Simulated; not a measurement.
# O6KClAs4, r2SCAN: a self-consistent calculation at fixed positions

Program: an electronic-structure code (development build), plane waves with its own PAW datasets. The cell is strained, with displaced atoms. It was generated, and needn't be a real material.

## Input

Lengths are in Å, energies in eV and positions fractional. Keys for the starting density, mixing and convergence are left out.

```yaml
crystal:
  lattice:
    - [5.415881, -0.067952, 0.00545]
    - [-2.766788, 4.680018, -0.015874]
    - [0.009215, -0.025671, 9.127247]
  atoms:
    - { symbol: O, position: [0.525417, 0.057459, 0.323376] }
    - { symbol: O, position: [0.4564, 0.462956, 0.309461] }
    - { symbol: O, position: [0.001837, 0.498235, 0.313203] }
    - { symbol: O, position: [0.012647, 0.468764, 0.686848] }
    - { symbol: O, position: [0.501147, 0.503701, 0.692376] }
    - { symbol: O, position: [0.522512, 0.020622, 0.691855] }
    - { symbol: K, position: [0.987158, 0.005794, 0.515183] }
    - { symbol: Cl, position: [0.970419, 0.983788, 0.989853] }
    - { symbol: As, position: [0.322208, 0.676427, 0.219829] }
    - { symbol: As, position: [0.70038, 0.330196, 0.19271] }
    - { symbol: As, position: [0.367787, 0.656788, 0.788667] }
    - { symbol: As, position: [0.679312, 0.346724, 0.783765] }
kpoints:
  mp_grid: { grid: [4, 4, 2], shift: [0.5, 0.0, 0.0] }
magnetization:
  spin_polarized: false
scf:
  occupations: { method: cold, width: 0.0861 }
  lower_state_search: "off"
hamiltonian:
  pseudopotentials: { kind: paw }
  xc: r2scan
basis:
  ecutwfc: 500
```

## Result

- Free energy: -25495.1512 eV per cell, -2124.5959 eV per atom (its zero depends on the PAW datasets)
- Energy extrapolated to zero smearing: -25495.1512 eV per cell
- Valence electrons: 112
- k-points at the start of the run: 16
- Spin: not polarised

Electrons near each atom are the smooth valence density's integral over a sphere (radii in Å: O 0.95, K 1.40, Cl 1.28, As 1.40). The spheres may overlap, only waves up to 11 Å⁻¹ are summed, and the values aren't ionic charges.

| Atom | Electrons |
|---|---|
| O 1 | 5.73 |
| O 2 | 5.64 |
| O 3 | 5.88 |
| O 4 | 5.77 |
| O 5 | 5.99 |
| O 6 | 5.81 |
| K 7 | 7.78 |
| Cl 8 | 6.15 |
| As 9 | 14.86 |
| As 10 | 14.78 |
| As 11 | 15.25 |
| As 12 | 15.27 |

Long-wave Fourier components of the smooth valence density, as its integral over the cell times exp(-iG·r), in electrons:

| h k l | d, Å | Re | Im |
|---|---|---|---|
| 0 0 1 | 9.127 | -0.97 | 1.84 |
| 1 -1 0 | 4.730 | -23.2 | 4.19 |
| 0 1 0 | 4.645 | -23.7 | -4.15 |
| 1 0 0 | 4.628 | -21.0 | 3.85 |
| 0 0 2 | 4.564 | -52.3 | -1.51 |
| 1 -1 1 | 4.207 | -5.22 | 5.53 |
| 1 -1 -1 | 4.192 | -1.02 | -7.99 |
| 0 1 -1 | 4.149 | -2.99 | 2.47 |
| 0 1 1 | 4.130 | -4.44 | 0.36 |
| 1 0 -1 | 4.129 | 0.08 | 6.06 |
| 1 0 1 | 4.125 | -5.82 | -1.02 |
| 1 -1 2 | 3.292 | 31.9 | 0.36 |
| 1 -1 -2 | 3.277 | 34.2 | -5.10 |
| 0 1 -2 | 3.264 | 36.8 | 1.75 |

This state isn't known to be the ground state.
